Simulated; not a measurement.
# Pb2Tl4Zr2S8, r2SCAN: a self-consistent calculation at fixed positions

Program: an electronic-structure code (development build), plane waves with its own PAW datasets. The cell is a known structure type with other elements put in, then strained and with its atoms displaced. It was generated, and needn't be a real material.

## Input

Lengths are in Å, energies in eV and positions fractional. Keys for the starting density, mixing and convergence are left out.

```yaml
crystal:
  lattice:
    - [-0.000651, 8.187296, -0.080404]
    - [7.483833, -4.094259, 0.166536]
    - [2.045529, 0.062781, -6.272369]
  atoms:
    - { symbol: Pb, position: [0.609578, 0.008237, 0.735959] }
    - { symbol: Pb, position: [0.38386, 0.988492, 0.257413] }
    - { symbol: Tl, position: [0.627857, 0.471399, 0.790577] }
    - { symbol: Tl, position: [0.115313, 0.525507, 0.696281] }
    - { symbol: Tl, position: [0.351536, 0.51575, 0.234082] }
    - { symbol: Tl, position: [0.876897, 0.493523, 0.27447] }
    - { symbol: Zr, position: [0.151663, 0.027238, 0.723432] }
    - { symbol: Zr, position: [0.860905, 0.978807, 0.270462] }
    - { symbol: S, position: [0.192226, 0.182385, 0.039546] }
    - { symbol: S, position: [0.042683, 0.83498, 0.50222] }
    - { symbol: S, position: [0.813768, 0.800188, 0.991595] }
    - { symbol: S, position: [5.7e-05, 0.202512, 0.476185] }
    - { symbol: S, position: [0.431751, 0.21446, 0.518996] }
    - { symbol: S, position: [0.256626, 0.810765, 0.954144] }
    - { symbol: S, position: [0.55375, 0.776512, 0.472815] }
    - { symbol: S, position: [0.765744, 0.200863, 0.043105] }
kpoints:
  mp_grid: { grid: [3, 3, 3], shift: [0.5, 0.5, 0.5] }
magnetization:
  spin_polarized: false
scf:
  occupations: { method: fermi_dirac }
  lower_state_search: "off"
hamiltonian:
  pseudopotentials: { kind: paw }
  xc: r2scan
basis:
  ecutwfc: 500
```

## Result

- Free energy: -85327.3129 eV per cell, -5332.9571 eV per atom (its zero depends on the PAW datasets)
- Energy extrapolated to zero smearing: -85327.3127 eV per cell
- Valence electrons: 152
- k-points at the start of the run: 14
- Spin: not polarised

Electrons near each atom are the smooth valence density's integral over a sphere (radii in Å: Pb 1.40, Tl 1.40, Zr 1.40, S 1.32). The spheres may overlap, only waves up to 11 Å⁻¹ are summed, and the values aren't ionic charges.

| Atom | Electrons |
|---|---|
| Pb 1 | 11.91 |
| Pb 2 | 11.97 |
| Tl 3 | 11.17 |
| Tl 4 | 11.19 |
| Tl 5 | 11.21 |
| Tl 6 | 11.18 |
| Zr 7 | 10.24 |
| Zr 8 | 10.08 |
| S 9 | 5.38 |
| S 10 | 5.55 |
| S 11 | 5.35 |
| S 12 | 5.46 |
| S 13 | 5.55 |
| S 14 | 5.40 |
| S 15 | 5.44 |
| S 16 | 5.36 |

Long-wave Fourier components of the smooth valence density, as its integral over the cell times exp(-iG·r), in electrons:

| h k l | d, Å | Re | Im |
|---|---|---|---|
| 0 1 0 | 7.154 | 13.2 | -0.08 |
| 1 -1 0 | 7.124 | -4.81 | -2.15 |
| 1 0 0 | 7.087 | 0.85 | -3.35 |
| 0 0 1 | 6.305 | -6.20 | -2.73 |
| 0 1 1 | 5.620 | -0.16 | 0.25 |
| 1 0 1 | 5.145 | -3.56 | 1.43 |
| 1 -1 -1 | 5.057 | -5.26 | -0.31 |
| 1 -1 1 | 4.445 | 8.25 | -3.91 |
| 1 0 -1 | 4.370 | -2.89 | 5.83 |
| 0 1 -1 | 4.162 | -3.34 | -0.52 |
| 1 -2 0 | 4.132 | 3.94 | 1.15 |
| 1 1 0 | 4.110 | -3.45 | -1.49 |
| 2 -1 0 | 4.093 | 1.52 | -0.09 |
| 1 1 1 | 3.952 | 3.81 | -0.43 |

This state isn't known to be the ground state.
